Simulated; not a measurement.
# Cs2PdBr6, BLYP: a self-consistent calculation at fixed positions

Program: an electronic-structure code (development build), plane waves with its own PAW datasets. The cell is a known structure type with other elements put in, at an estimated volume. It was generated, and needn't be a real material.

## Input

Lengths are in Å, energies in eV and positions fractional. Keys for the starting density, mixing and convergence are left out.

```yaml
crystal:
  lattice:
    - [0.0, 4.35916924, 4.35916924]
    - [4.35916924, 0.0, 4.35916924]
    - [4.35916924, 4.35916924, 0.0]
  atoms:
    - { symbol: Cs, position: [0.25, 0.25, 0.25] }
    - { symbol: Cs, position: [0.75, 0.75, 0.75] }
    - { symbol: Pd, position: [0.0, 0.0, 0.0] }
    - { symbol: Br, position: [0.7621, 0.2379, 0.2379] }
    - { symbol: Br, position: [0.2379, 0.7621, 0.2379] }
    - { symbol: Br, position: [0.2379, 0.7621, 0.7621] }
    - { symbol: Br, position: [0.7621, 0.2379, 0.7621] }
    - { symbol: Br, position: [0.2379, 0.2379, 0.7621] }
    - { symbol: Br, position: [0.7621, 0.7621, 0.2379] }
kpoints:
  mp_grid: { grid: [4, 4, 4], shift: [0.0, 0.0, 0.0] }
magnetization:
  spin_polarized: false
scf:
  occupations: { method: fermi_dirac }
  lower_state_search: "off"
hamiltonian:
  pseudopotentials: { kind: paw }
  xc: blyp
basis:
  ecutwfc: 420
```

## Result

- Free energy: -35121.3335 eV per cell, -3902.3704 eV per atom (its zero depends on the PAW datasets)
- Energy extrapolated to zero smearing: -35121.3311 eV per cell
- Valence electrons: 78
- k-points at the start of the run: 8
- Spin: not polarised

Electrons near each atom are the smooth valence density's integral over a sphere (radii in Å: Cs 1.40, Pd 1.40, Br 1.40). The spheres may overlap, only waves up to 11 Å⁻¹ are summed, and the values aren't ionic charges.

| Atom | Electrons |
|---|---|
| Cs 1 | 6.96 |
| Cs 2 | 6.96 |
| Pd 3 | 19.80 |
| Br 4 | 6.81 |
| Br 5 | 6.81 |
| Br 6 | 6.81 |
| Br 7 | 6.81 |
| Br 8 | 6.81 |
| Br 9 | 6.81 |

Long-wave Fourier components of the smooth valence density, as its integral over the cell times exp(-iG·r), in electrons:

| h k l | d, Å | Re | Im |
|---|---|---|---|
| 0 0 1 | 5.034 | 17.4 | 0.00 |
| 0 1 0 | 5.034 | 17.4 | 0.00 |
| 1 0 0 | 5.034 | 17.4 | 0.00 |
| 1 1 1 | 5.034 | 17.4 | 0.00 |
| 0 1 1 | 4.359 | 13.0 | 0.00 |
| 1 0 1 | 4.359 | 13.0 | 0.00 |
| 1 1 0 | 4.359 | 13.0 | 0.00 |
| 0 1 -1 | 3.082 | 12.0 | 0.00 |
| 1 0 -1 | 3.082 | 12.0 | 0.00 |
| 1 1 2 | 3.082 | 12.0 | 0.00 |
| 1 2 1 | 3.082 | 12.0 | 0.00 |
| 1 -1 0 | 3.082 | 12.0 | 0.00 |
| 2 1 1 | 3.082 | 12.0 | 0.00 |
| 1 1 -1 | 2.629 | 10.1 | 0.00 |

This state isn't known to be the ground state.
